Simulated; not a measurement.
# K2Cl2F8, r2SCAN: a self-consistent calculation at fixed positions

Program: an electronic-structure code (development build), plane waves with its own PAW datasets. The cell is a known structure type with other elements put in, at an estimated volume. It was generated, and needn't be a real material.

## Input

Lengths are in Å, energies in eV and positions fractional. Keys for the starting density, mixing and convergence are left out.

```yaml
crystal:
  lattice:
    - [0.0, 6.081199, 0.0]
    - [6.081199, 0.0, 0.0]
    - [3.0406, 3.0406, -5.468056]
  atoms:
    - { symbol: K, position: [0.0, 0.0, 0.0] }
    - { symbol: K, position: [0.5, 0.5, 0.0] }
    - { symbol: Cl, position: [0.75, 0.25, 0.5] }
    - { symbol: Cl, position: [0.25, 0.75, 0.5] }
    - { symbol: F, position: [0.808, 0.308, 0.706] }
    - { symbol: F, position: [0.308, 0.486, 0.706] }
    - { symbol: F, position: [0.486, 0.986, 0.706] }
    - { symbol: F, position: [0.986, 0.808, 0.706] }
    - { symbol: F, position: [0.692, 0.514, 0.294] }
    - { symbol: F, position: [0.192, 0.692, 0.294] }
    - { symbol: F, position: [0.014, 0.192, 0.294] }
    - { symbol: F, position: [0.514, 0.014, 0.294] }
kpoints:
  mp_grid: { grid: [4, 4, 4], shift: [0.0, 0.0, 0.5] }
magnetization:
  spin_polarized: false
scf:
  occupations: { method: fermi_dirac, width: 0.0148 }
  lower_state_search: "off"
hamiltonian:
  pseudopotentials: { kind: paw }
  xc: r2scan
basis:
  ecutwfc: 500
```

## Result

- Free energy: -11715.0675 eV per cell, -976.2556 eV per atom (its zero depends on the PAW datasets)
- Energy extrapolated to zero smearing: -11715.0637 eV per cell
- Valence electrons: 88
- k-points at the start of the run: 11
- Spin: not polarised

Electrons near each atom are the smooth valence density's integral over a sphere (radii in Å: K 1.40, Cl 1.28, F 0.96). The spheres may overlap, only waves up to 11 Å⁻¹ are summed, and the values aren't ionic charges.

| Atom | Electrons |
|---|---|
| K 1 | 7.81 |
| K 2 | 7.81 |
| Cl 3 | 6.73 |
| Cl 4 | 6.73 |
| F 5 | 6.69 |
| F 6 | 6.69 |
| F 7 | 6.69 |
| F 8 | 6.69 |
| F 9 | 6.69 |
| F 10 | 6.69 |
| F 11 | 6.69 |
| F 12 | 6.69 |

Long-wave Fourier components of the smooth valence density, as its integral over the cell times exp(-iG·r), in electrons:

| h k l | d, Å | Re | Im |
|---|---|---|---|
| 0 0 1 | 5.468 | -10.6 | 0.00 |
| 1 1 1 | 4.300 | -10.2 | 0.00 |
| 1 -1 0 | 4.300 | -10.2 | 0.00 |
| 1 1 0 | 3.380 | 22.0 | 0.00 |
| 1 1 2 | 3.380 | 22.0 | 0.00 |
| 1 -1 1 | 3.380 | 22.0 | 0.00 |
| 1 -1 -1 | 3.380 | 22.0 | 0.00 |
| 0 2 1 | 3.041 | -2.61 | 0.00 |
| 2 0 1 | 3.041 | -2.61 | 0.00 |
| 0 0 2 | 2.734 | -20.2 | 0.00 |
| 0 2 0 | 2.657 | 8.66 | 0.00 |
| 2 0 0 | 2.657 | 8.66 | 0.00 |
| 0 2 2 | 2.657 | 8.66 | 0.00 |
| 2 0 2 | 2.657 | 8.66 | 0.00 |

This state isn't known to be the ground state.
